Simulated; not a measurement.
# Mo4P4, PBE: a self-consistent calculation at fixed positions

Program: an electronic-structure code (development build), plane waves with its own PAW datasets. The cell is strained, with displaced atoms. It was generated, and needn't be a real material.

## Input

Lengths are in Å, energies in eV and positions fractional. Keys for the starting density, mixing and convergence are left out.

```yaml
crystal:
  lattice:
    - [5.02402, 2.947976, 0.246211]
    - [-1.551949, 2.735411, -0.005356]
    - [3.537054, 0.237836, 6.497158]
  atoms:
    - { symbol: Mo, position: [0.043969, 0.936488, 0.97716] }
    - { symbol: Mo, position: [0.516852, 0.410039, 0.975018] }
    - { symbol: Mo, position: [0.267659, 0.780105, 0.514372] }
    - { symbol: Mo, position: [0.750324, 0.287794, 0.507279] }
    - { symbol: P, position: [0.03324, 0.665666, 0.283512] }
    - { symbol: P, position: [0.533016, 0.201512, 0.280375] }
    - { symbol: P, position: [0.272614, 0.382362, 0.745603] }
    - { symbol: P, position: [0.760506, 0.882349, 0.76716] }
kpoints:
  mp_grid: { grid: [4, 6, 3], shift: [0.5, 0.0, 0.5] }
magnetization:
  spin_polarized: false
scf:
  occupations: { method: fermi_dirac }
  lower_state_search: "off"
hamiltonian:
  pseudopotentials: { kind: paw }
  xc: pbe
basis:
  ecutwfc: 420
```

## Result

- Free energy: -22847.3963 eV per cell, -2855.9245 eV per atom (its zero depends on the PAW datasets)
- Energy extrapolated to zero smearing: -22847.3277 eV per cell
- Valence electrons: 76
- k-points at the start of the run: 36
- Spin: not polarised

Electrons near each atom are the smooth valence density's integral over a sphere (radii in Å: Mo 1.40, P 1.39). The spheres may overlap, only waves up to 11 Å⁻¹ are summed, and the values aren't ionic charges.

| Atom | Electrons |
|---|---|
| Mo 1 | 13.04 |
| Mo 2 | 13.21 |
| Mo 3 | 13.27 |
| Mo 4 | 13.14 |
| P 5 | 5.08 |
| P 6 | 5.13 |
| P 7 | 5.88 |
| P 8 | 5.76 |

Long-wave Fourier components of the smooth valence density, as its integral over the cell times exp(-iG·r), in electrons:

| h k l | d, Å | Re | Im |
|---|---|---|---|
| 0 0 1 | 6.354 | -1.48 | 5.44 |
| 1 0 1 | 5.464 | 1.64 | -2.10 |
| 1 0 0 | 5.118 | -1.88 | -1.79 |
| 1 0 2 | 3.572 | -2.03 | -1.29 |
| 1 0 -1 | 3.290 | 0.06 | -0.76 |
| 0 0 2 | 3.177 | 24.3 | 4.78 |
| 0 1 -1 | 3.056 | 1.56 | -1.46 |
| 0 1 0 | 3.050 | -0.17 | -1.27 |
| 2 0 1 | 2.904 | 26.2 | -12.1 |
| 1 1 0 | 2.783 | 24.7 | 5.47 |
| 1 -1 1 | 2.748 | 22.1 | -1.67 |
| 2 0 2 | 2.732 | 1.18 | 3.64 |
| 1 1 1 | 2.585 | -0.31 | 8.50 |
| 1 -1 2 | 2.564 | -0.73 | -5.24 |

This state isn't known to be the ground state.
